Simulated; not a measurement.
# Mg2O8Cr4, PBE: a self-consistent calculation at fixed positions

Program: an electronic-structure code (development build), plane waves with its own PAW datasets. The cell is strained, with displaced atoms. It was generated, and needn't be a real material.

## Input

Lengths are in Å, energies in eV and positions fractional. Keys for the starting density, mixing and convergence are left out.

```yaml
crystal:
  lattice:
    - [-2.960278, 2.975305, 4.186239]
    - [2.959413, -2.968943, 4.18112]
    - [2.944842, 2.953507, -4.181733]
  atoms:
    - { symbol: Mg, position: [0.856332, 0.108137, 0.711804], spin: 0.0 }
    - { symbol: Mg, position: [0.07511, 0.83628, 0.200042], spin: 0.0 }
    - { symbol: O, position: [0.265976, 0.734765, 0.52972], spin: 0.0 }
    - { symbol: O, position: [0.736945, 0.700078, 0.514697], spin: 0.0 }
    - { symbol: O, position: [0.724816, 0.768062, 0.030724], spin: 0.0 }
    - { symbol: O, position: [0.772348, 0.25496, 0.018024], spin: 0.0 }
    - { symbol: O, position: [0.721421, 0.210591, 0.449706], spin: 0.0 }
    - { symbol: O, position: [0.246793, 0.713843, 0.917176], spin: 0.0 }
    - { symbol: O, position: [0.269294, 0.206579, 0.957208], spin: 0.0 }
    - { symbol: O, position: [0.26053, 0.25837, 0.47938], spin: 0.0 }
    - { symbol: Cr, position: [0.533994, 0.526808, 0.052377], spin: 3.0 }
    - { symbol: Cr, position: [0.500039, 0.013769, 0.968757], spin: 3.0 }
    - { symbol: Cr, position: [0.99524, 0.492995, 0.479593], spin: 3.0 }
    - { symbol: Cr, position: [0.53102, 0.513304, 0.546509], spin: 3.0 }
kpoints:
  mp_grid: { grid: [4, 4, 4], shift: [0.5, 0.0, 0.5] }
magnetization:
  spin_polarized: true
scf:
  occupations: { method: gaussian, width: 0.0162 }
hamiltonian:
  pseudopotentials: { kind: paw }
  xc: pbe
basis:
  ecutwfc: 420
```

## Result

- Free energy: -21905.5016 eV per cell, -1564.6787 eV per atom (its zero depends on the PAW datasets)
- Energy extrapolated to zero smearing: -21905.5016 eV per cell
- Valence electrons: 124
- k-points at the start of the run: 32
- Spin: collinear
- Total spin moment of the cell: about 0.0 μB

Electrons near each atom are the smooth valence density's integral over a sphere (radii in Å: Mg 1.40, O 0.95, Cr 1.40). The spheres may overlap, only waves up to 11 Å⁻¹ are summed, and the values aren't ionic charges. The spin moments are the program's own, from other spheres that don't overlap.

| Atom | Electrons | Spin moment, μB |
|---|---|---|
| Mg 1 | 10.25 | 0.00 |
| Mg 2 | 9.91 | 0.00 |
| O 3 | 5.79 | -0.01 |
| O 4 | 5.85 | 0.03 |
| O 5 | 5.85 | 0.00 |
| O 6 | 5.78 | -0.04 |
| O 7 | 5.76 | -0.01 |
| O 8 | 5.74 | -0.01 |
| O 9 | 5.75 | -0.03 |
| O 10 | 5.68 | 0.04 |
| Cr 11 | 13.78 | 2.19 |
| Cr 12 | 14.61 | -2.03 |
| Cr 13 | 14.29 | -2.13 |
| Cr 14 | 14.18 | 2.06 |

Long-wave Fourier components of the smooth valence density, as its integral over the cell times exp(-iG·r), in electrons:

| h k l | d, Å | Re | Im |
|---|---|---|---|
| 1 0 0 | 4.841 | -13.1 | 7.61 |
| 0 1 -1 | 4.834 | 17.1 | -2.01 |
| 1 0 -1 | 4.825 | -17.4 | 3.25 |
| 0 1 0 | 4.824 | -12.6 | 3.04 |
| 1 -1 0 | 4.194 | -0.03 | -1.35 |
| 1 1 -1 | 4.184 | -2.30 | -1.23 |
| 0 0 1 | 4.173 | -0.30 | 2.08 |
| 1 -1 1 | 2.964 | -12.8 | -5.97 |
| 2 0 -1 | 2.964 | 15.0 | 3.88 |
| 0 2 -1 | 2.960 | -15.9 | -1.76 |
| 1 1 0 | 2.956 | 11.7 | -0.52 |
| 1 1 -2 | 2.953 | -13.3 | 10.3 |
| 1 -1 -1 | 2.952 | 13.0 | -0.93 |
| 2 -1 0 | 2.531 | -25.7 | 3.22 |

This state isn't known to be the ground state.
